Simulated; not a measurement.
# V2Mg2O5, PBE +U: a self-consistent calculation at fixed positions

Program: an electronic-structure code (development build), plane waves with its own PAW datasets. The cell is a crystal's, with a point defect. It was generated, and needn't be a real material.

## Input

Lengths are in Å, energies in eV and positions fractional. Keys for the starting density, mixing and convergence are left out.

```yaml
crystal:
  lattice:
    - [5.266781, 0.034253, -0.019641]
    - [2.600963, -4.944052, 0.031416]
    - [0.019448, 0.04313, -5.242771]
  atoms:
    - { symbol: V, position: [0.335925, 0.355873, 0.986037] }
    - { symbol: V, position: [0.66751, 0.647326, 0.008574] }
    - { symbol: Mg, position: [0.199968, 0.613033, 0.528189] }
    - { symbol: Mg, position: [0.782089, 0.387355, 0.505842] }
    - { symbol: O, position: [0.499183, 0.500353, 0.756293] }
    - { symbol: O, position: [0.98677, 0.514104, 0.232895] }
    - { symbol: O, position: [0.482869, 0.516372, 0.234639] }
    - { symbol: O, position: [0.984992, 0.012189, 0.505354] }
    - { symbol: O, position: [0.470518, 0.011007, 0.992673] }
kpoints:
  mp_grid: { grid: [4, 4, 4], shift: [0.0, 0.0, 0.5] }
magnetization:
  spin_polarized: true
scf:
  occupations: { method: fermi_dirac }
hamiltonian:
  pseudopotentials: { kind: paw }
  xc: pbe
  hubbard:
    projectors: all-electron-ortho-atomic
    sites: [{ species: V, l: d, u: 5.1, j: 0.79 }]
basis:
  ecutwfc: 420
```

## Result

- Free energy: -12508.0532 eV per cell, -1389.7837 eV per atom (its zero depends on the PAW datasets)
- Energy extrapolated to zero smearing: -12508.0414 eV per cell
- Valence electrons: 76
- k-points at the start of the run: 32
- Spin: collinear
- Total spin moment of the cell: about 0.0 μB

Electrons near each atom are the smooth valence density's integral over a sphere (radii in Å: V 1.40, Mg 1.40, O 0.95). The spheres may overlap, only waves up to 11 Å⁻¹ are summed, and the values aren't ionic charges. The spin moments are the program's own, from other spheres that don't overlap.

| Atom | Electrons | Spin moment, μB |
|---|---|---|
| V 1 | 13.20 | 1.14 |
| V 2 | 13.02 | -1.27 |
| Mg 3 | 9.83 | 0.00 |
| Mg 4 | 10.09 | 0.00 |
| O 5 | 5.90 | 0.00 |
| O 6 | 5.73 | -0.01 |
| O 7 | 5.84 | 0.00 |
| O 8 | 5.58 | 0.09 |
| O 9 | 5.80 | -0.02 |

Long-wave Fourier components of the smooth valence density, as its integral over the cell times exp(-iG·r), in electrons:

| h k l | d, Å | Re | Im |
|---|---|---|---|
| 0 0 1 | 5.242 | 5.67 | -3.00 |
| 0 1 0 | 4.960 | -30.8 | 0.37 |
| 1 0 0 | 4.677 | -11.4 | -0.31 |
| 1 1 0 | 4.627 | 5.24 | 0.09 |
| 0 1 -1 | 3.633 | -2.44 | -3.62 |
| 0 1 1 | 3.574 | 0.25 | 4.24 |
| 1 0 1 | 3.515 | -20.8 | -6.34 |
| 1 1 -1 | 3.471 | -21.0 | -6.21 |
| 1 1 1 | 3.467 | -25.1 | 4.64 |
| 1 0 -1 | 3.465 | -24.7 | 3.08 |
| 1 -1 0 | 2.817 | 8.75 | -0.81 |
| 1 2 0 | 2.784 | -1.92 | -1.57 |
| 2 1 0 | 2.633 | 23.3 | 1.84 |
| 0 0 2 | 2.621 | 23.4 | -3.56 |

This state isn't known to be the ground state.
